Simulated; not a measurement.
# Nd2Mg2, RPBE +U: a self-consistent calculation at fixed positions

Program: an electronic-structure code (development build), plane waves with its own PAW datasets. The cell matches entry 1537774 of the Crystallography Open Database, at 0.990 times its volume per atom.

## Input

Lengths are in Å, energies in eV and positions fractional. Keys for the starting density, mixing and convergence are left out.

```yaml
crystal:
  lattice:
    - [3.85571532, 3.85571532, 0.0]
    - [3.85571532, -3.85571532, 0.0]
    - [0.0, 0.0, 3.85571532]
  atoms:
    - { symbol: Nd, position: [0.0, 0.5, 0.5], spin: 3.0 }
    - { symbol: Nd, position: [0.5, 0.0, 0.5], spin: 3.0 }
    - { symbol: Mg, position: [0.0, 0.0, 0.0] }
    - { symbol: Mg, position: [0.5, 0.5, 0.0] }
kpoints:
  mp_grid: { grid: [4, 4, 5], shift: [0.5, 0.5, 0.5] }
magnetization:
  spin_polarized: true
scf:
  occupations: { method: fermi_dirac }
hamiltonian:
  pseudopotentials: { kind: paw }
  xc: rpbe
  hubbard:
    projectors: all-electron-ortho-atomic
    sites: [{ species: Nd, l: f, u: 4.16, j: 0.81 }]
basis:
  ecutwfc: 420
```

## Result

- Free energy: -18537.0780 eV per cell, -4634.2695 eV per atom (its zero depends on the PAW datasets)
- Energy extrapolated to zero smearing: -18537.0122 eV per cell
- Valence electrons: 48
- k-points at the start of the run: 40 (the crystal's symmetry wasn't imposed)
- Spin: collinear
- Total spin moment of the cell: about 7.1 μB

Electrons near each atom are the smooth valence density's integral over a sphere (radii in Å: Nd 1.40, Mg 1.40). The spheres may overlap, only waves up to 11 Å⁻¹ are summed, and the values aren't ionic charges. The spin moments are the program's own, from other spheres that don't overlap.

| Atom | Electrons | Spin moment, μB |
|---|---|---|
| Nd 1 | 11.45 | 3.23 |
| Nd 2 | 11.45 | 3.23 |
| Mg 3 | 8.95 | 0.04 |
| Mg 4 | 8.95 | 0.04 |

Long-wave Fourier components of the smooth valence density, as its integral over the cell times exp(-iG·r), in electrons:

| h k l | d, Å | Re | Im |
|---|---|---|---|
| 1 1 0 | 3.856 | -1.10 | 0.00 |
| 0 0 1 | 3.856 | -1.11 | 0.00 |
| 1 -1 0 | 3.856 | -1.10 | 0.00 |
| 0 2 0 | 2.726 | 24.8 | 0.00 |
| 1 1 1 | 2.726 | 24.8 | 0.00 |
| 1 1 -1 | 2.726 | 24.8 | 0.00 |
| 1 -1 1 | 2.726 | 24.8 | 0.00 |
| 1 -1 -1 | 2.726 | 24.8 | 0.00 |
| 2 0 0 | 2.726 | 24.8 | 0.00 |
| 0 2 1 | 2.226 | 4.00 | 0.00 |
| 0 2 -1 | 2.226 | 4.00 | 0.00 |
| 2 0 1 | 2.226 | 4.00 | 0.00 |
| 2 0 -1 | 2.226 | 4.00 | 0.00 |
| 2 2 0 | 1.928 | 17.1 | 0.00 |

This state isn't known to be the ground state. An open f shell has many self-consistent states, and a run often ends in a higher one.
